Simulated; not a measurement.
# AlS7SeMo4, PBE: a self-consistent calculation at fixed positions

Program: an electronic-structure code (development build), plane waves with its own PAW datasets. The cell is a crystal's, with a point defect. It was generated, and needn't be a real material.

## Input

Lengths are in Å, energies in eV and positions fractional. Keys for the starting density, mixing and convergence are left out.

```yaml
crystal:
  lattice:
    - [0.002101, 4.837603, 4.810123]
    - [4.858382, 0.014018, 4.798205]
    - [4.849983, 4.817286, 0.022417]
  atoms:
    - { symbol: Al, position: [0.997516, 0.988159, 0.017076] }
    - { symbol: S, position: [0.644401, 0.629618, 0.625645] }
    - { symbol: Se, position: [0.112969, 0.631692, 0.635218] }
    - { symbol: S, position: [0.640194, 0.614472, 0.11506] }
    - { symbol: S, position: [0.632178, 0.087768, 0.634568] }
    - { symbol: S, position: [0.130324, 0.143708, 0.148066] }
    - { symbol: S, position: [0.596704, 0.134657, 0.147845] }
    - { symbol: S, position: [0.127955, 0.147857, 0.602193] }
    - { symbol: S, position: [0.127292, 0.601448, 0.135724] }
    - { symbol: Mo, position: [0.386534, 0.396727, 0.407949] }
    - { symbol: Mo, position: [0.792493, 0.404321, 0.400221] }
    - { symbol: Mo, position: [0.410587, 0.394856, 0.801887] }
    - { symbol: Mo, position: [0.403277, 0.818427, 0.369341] }
kpoints:
  mp_grid: { grid: [3, 3, 3], shift: [0.5, 0.0, 0.5] }
magnetization:
  spin_polarized: false
scf:
  occupations: { method: fermi_dirac }
  lower_state_search: "off"
hamiltonian:
  pseudopotentials: { kind: paw }
  xc: pbe
total_charge: 1
basis:
  ecutwfc: 420
```

## Result

- Free energy: -32165.3666 eV per cell, -2474.2590 eV per atom (its zero depends on the PAW datasets)
- Energy extrapolated to zero smearing: -32165.2426 eV per cell
- Valence electrons: 116
- k-points at the start of the run: 14
- Spin: not polarised

Electrons near each atom are the smooth valence density's integral over a sphere (radii in Å: Al 1.40, S 1.32, Se 1.40, Mo 1.40). The spheres may overlap, only waves up to 11 Å⁻¹ are summed, and the values aren't ionic charges.

| Atom | Electrons |
|---|---|
| Al 1 | 2.49 |
| S 2 | 5.60 |
| Se 3 | 15.62 |
| S 4 | 5.84 |
| S 5 | 5.54 |
| S 6 | 5.48 |
| S 7 | 5.49 |
| S 8 | 5.42 |
| S 9 | 5.48 |
| Mo 10 | 13.12 |
| Mo 11 | 13.20 |
| Mo 12 | 13.01 |
| Mo 13 | 13.03 |

Long-wave Fourier components of the smooth valence density, as its integral over the cell times exp(-iG·r), in electrons:

| h k l | d, Å | Re | Im |
|---|---|---|---|
| 1 1 1 | 5.583 | -29.0 | 3.03 |
| 1 0 0 | 5.580 | -15.7 | -15.0 |
| 0 1 0 | 5.561 | -28.4 | -3.69 |
| 0 0 1 | 5.548 | -28.6 | -4.66 |
| 0 1 1 | 4.853 | 11.4 | -8.83 |
| 1 0 1 | 4.820 | 9.70 | 9.64 |
| 1 1 0 | 4.793 | 8.55 | 9.17 |
| 1 -1 0 | 3.422 | -4.38 | -2.42 |
| 1 1 2 | 3.418 | 12.4 | 2.32 |
| 1 2 1 | 3.414 | 12.5 | -1.52 |
| 2 1 1 | 3.411 | -4.52 | -1.12 |
| 1 0 -1 | 3.406 | -3.91 | -1.94 |
| 0 1 -1 | 3.387 | 11.4 | 2.41 |
| 1 2 2 | 2.924 | 1.71 | 17.7 |

This state isn't known to be the ground state.
